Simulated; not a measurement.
# Lu2Ni2O8, r2SCAN: a self-consistent calculation at fixed positions

Program: an electronic-structure code (development build), plane waves with its own PAW datasets. The cell is a known structure type with other elements put in, at an estimated volume. It was generated, and needn't be a real material.

## Input

Lengths are in Å, energies in eV and positions fractional. Keys for the starting density, mixing and convergence are left out.

```yaml
crystal:
  lattice:
    - [-3.4614337, 3.4614337, 3.05406162]
    - [3.4614337, -3.4614337, 3.05406162]
    - [3.4614337, 3.4614337, -3.05406162]
  atoms:
    - { symbol: Lu, position: [0.0, 0.0, 0.0] }
    - { symbol: Lu, position: [0.75, 0.25, 0.5] }
    - { symbol: Ni, position: [0.5, 0.5, 0.0] }
    - { symbol: Ni, position: [0.25, 0.75, 0.5] }
    - { symbol: O, position: [0.514, 0.332, 0.182] }
    - { symbol: O, position: [0.082, 0.4, 0.318] }
    - { symbol: O, position: [0.15, 0.332, 0.818] }
    - { symbol: O, position: [0.082, 0.764, 0.682] }
    - { symbol: O, position: [0.236, 0.918, 0.318] }
    - { symbol: O, position: [0.668, 0.486, 0.818] }
    - { symbol: O, position: [0.6, 0.918, 0.682] }
    - { symbol: O, position: [0.668, 0.85, 0.182] }
kpoints:
  mp_grid: { grid: [4, 4, 4], shift: [0.5, 0.5, 0.5] }
magnetization:
  spin_polarized: false
scf:
  occupations: { method: fermi_dirac, width: 0.1147 }
  lower_state_search: "off"
hamiltonian:
  pseudopotentials: { kind: paw }
  xc: r2scan
basis:
  ecutwfc: 500
```

## Result

- Free energy: -45724.8358 eV per cell, -3810.4030 eV per atom (its zero depends on the PAW datasets)
- Energy extrapolated to zero smearing: -45724.7142 eV per cell
- Valence electrons: 134
- k-points at the start of the run: 11
- Spin: not polarised

Electrons near each atom are the smooth valence density's integral over a sphere (radii in Å: Lu 1.40, Ni 1.38, O 0.95). The spheres may overlap, only waves up to 11 Å⁻¹ are summed, and the values aren't ionic charges.

| Atom | Electrons |
|---|---|
| Lu 1 | 22.93 |
| Lu 2 | 22.93 |
| Ni 3 | 20.95 |
| Ni 4 | 20.95 |
| O 5 | 5.77 |
| O 6 | 5.77 |
| O 7 | 5.77 |
| O 8 | 5.77 |
| O 9 | 5.77 |
| O 10 | 5.77 |
| O 11 | 5.77 |
| O 12 | 5.77 |

Long-wave Fourier components of the smooth valence density, as its integral over the cell times exp(-iG·r), in electrons:

| h k l | d, Å | Re | Im |
|---|---|---|---|
| 0 1 0 | 4.580 | 3.17 | -3.17 |
| 0 1 -1 | 4.580 | 3.17 | 3.17 |
| 1 0 0 | 4.580 | 3.17 | 3.17 |
| 1 0 -1 | 4.580 | 3.17 | -3.17 |
| 1 -1 1 | 3.461 | 71.6 | 0.00 |
| 1 -1 -1 | 3.461 | 71.6 | 0.00 |
| 0 1 1 | 2.761 | -3.21 | -3.21 |
| 0 1 -2 | 2.761 | -3.21 | 3.21 |
| 1 0 1 | 2.761 | -3.21 | 3.21 |
| 1 0 -2 | 2.761 | -3.21 | -3.21 |
| 1 -2 0 | 2.761 | -3.21 | 3.21 |
| 1 -2 1 | 2.761 | -3.21 | -3.21 |
| 2 -1 0 | 2.761 | -3.21 | 3.21 |
| 2 -1 -1 | 2.761 | -3.21 | -3.21 |

This state isn't known to be the ground state.
